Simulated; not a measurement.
# Cs4Ge2S8, a composed functional: a self-consistent calculation at fixed positions

Program: an electronic-structure code (development build), plane waves with its own PAW datasets. The cell is a known structure type with other elements put in, at an estimated volume, with no exact symmetry. It was generated, and needn't be a real material.

## Input

Lengths are in Å, energies in eV and positions fractional. Keys for the starting density, mixing and convergence are left out.

```yaml
crystal:
  lattice:
    - [-0.01943969, 7.14320497, 0.09214519]
    - [7.55431349, -3.59103262, 0.04442237]
    - [-2.25834651, 3.47341702, -7.87151498]
  atoms:
    - { symbol: Cs, position: [0.162926, 0.042041, 0.710418] }
    - { symbol: Cs, position: [0.843233, 0.959705, 0.277635] }
    - { symbol: Cs, position: [0.415382, 0.67608, 0.841317] }
    - { symbol: Cs, position: [0.596152, 0.334099, 0.159227] }
    - { symbol: Ge, position: [0.169642, 0.621083, 0.313001] }
    - { symbol: Ge, position: [0.831966, 0.361656, 0.693145] }
    - { symbol: S, position: [0.312544, 0.89689, 0.267337] }
    - { symbol: S, position: [0.701108, 0.092583, 0.722656] }
    - { symbol: S, position: [0.127935, 0.352516, 0.11916] }
    - { symbol: S, position: [0.874594, 0.642763, 0.889709] }
    - { symbol: S, position: [0.29607, 0.63451, 0.467487] }
    - { symbol: S, position: [0.157675, 0.371327, 0.53437] }
    - { symbol: S, position: [0.670264, 0.367074, 0.536981] }
    - { symbol: S, position: [0.815986, 0.623201, 0.463761] }
kpoints:
  mp_grid: { grid: [3, 3, 3], shift: [0.5, 0.0, 0.5] }
magnetization:
  spin_polarized: false
scf:
  occupations: { method: fermi_dirac }
  lower_state_search: "off"
hamiltonian:
  pseudopotentials: { kind: paw }
  xc:
    exchange: { pbe: { weight: 1.0, kappa: 0.469, mu: 0.2233 } }
    correlation: pbesol
basis:
  ecutwfc: 420
```

## Result

- Free energy: -38497.7410 eV per cell, -2749.8386 eV per atom (its zero depends on the PAW datasets)
- Energy extrapolated to zero smearing: -38497.7403 eV per cell
- Valence electrons: 112
- k-points at the start of the run: 14
- Spin: not polarised

Electrons near each atom are the smooth valence density's integral over a sphere (radii in Å: Cs 1.40, Ge 1.40, S 1.32). The spheres may overlap, only waves up to 11 Å⁻¹ are summed, and the values aren't ionic charges.

| Atom | Electrons |
|---|---|
| Cs 1 | 6.68 |
| Cs 2 | 6.67 |
| Cs 3 | 6.69 |
| Cs 4 | 6.69 |
| Ge 5 | 13.91 |
| Ge 6 | 13.61 |
| S 7 | 5.27 |
| S 8 | 5.37 |
| S 9 | 5.32 |
| S 10 | 5.26 |
| S 11 | 5.78 |
| S 12 | 5.36 |
| S 13 | 5.44 |
| S 14 | 5.32 |

Long-wave Fourier components of the smooth valence density, as its integral over the cell times exp(-iG·r), in electrons:

| h k l | d, Å | Re | Im |
|---|---|---|---|
| 0 0 1 | 7.888 | -18.7 | -0.16 |
| 0 1 0 | 7.232 | -22.7 | -0.69 |
| 0 1 -1 | 6.299 | -6.49 | -0.56 |
| 1 0 0 | 6.240 | 12.7 | 0.32 |
| 1 -1 1 | 6.186 | 13.9 | -0.80 |
| 1 -1 0 | 5.754 | -23.3 | 1.55 |
| 1 0 1 | 5.625 | -24.2 | 0.73 |
| 0 1 1 | 4.705 | 20.1 | 1.54 |
| 1 0 -1 | 4.389 | 11.1 | 0.77 |
| 1 -1 2 | 4.295 | 8.86 | -2.61 |
| 1 -2 1 | 4.121 | 8.15 | -0.25 |
| 1 1 0 | 4.103 | 12.0 | -0.40 |
| 0 1 -2 | 3.970 | 19.8 | 2.79 |
| 0 0 2 | 3.944 | -21.1 | -0.60 |

This state isn't known to be the ground state.
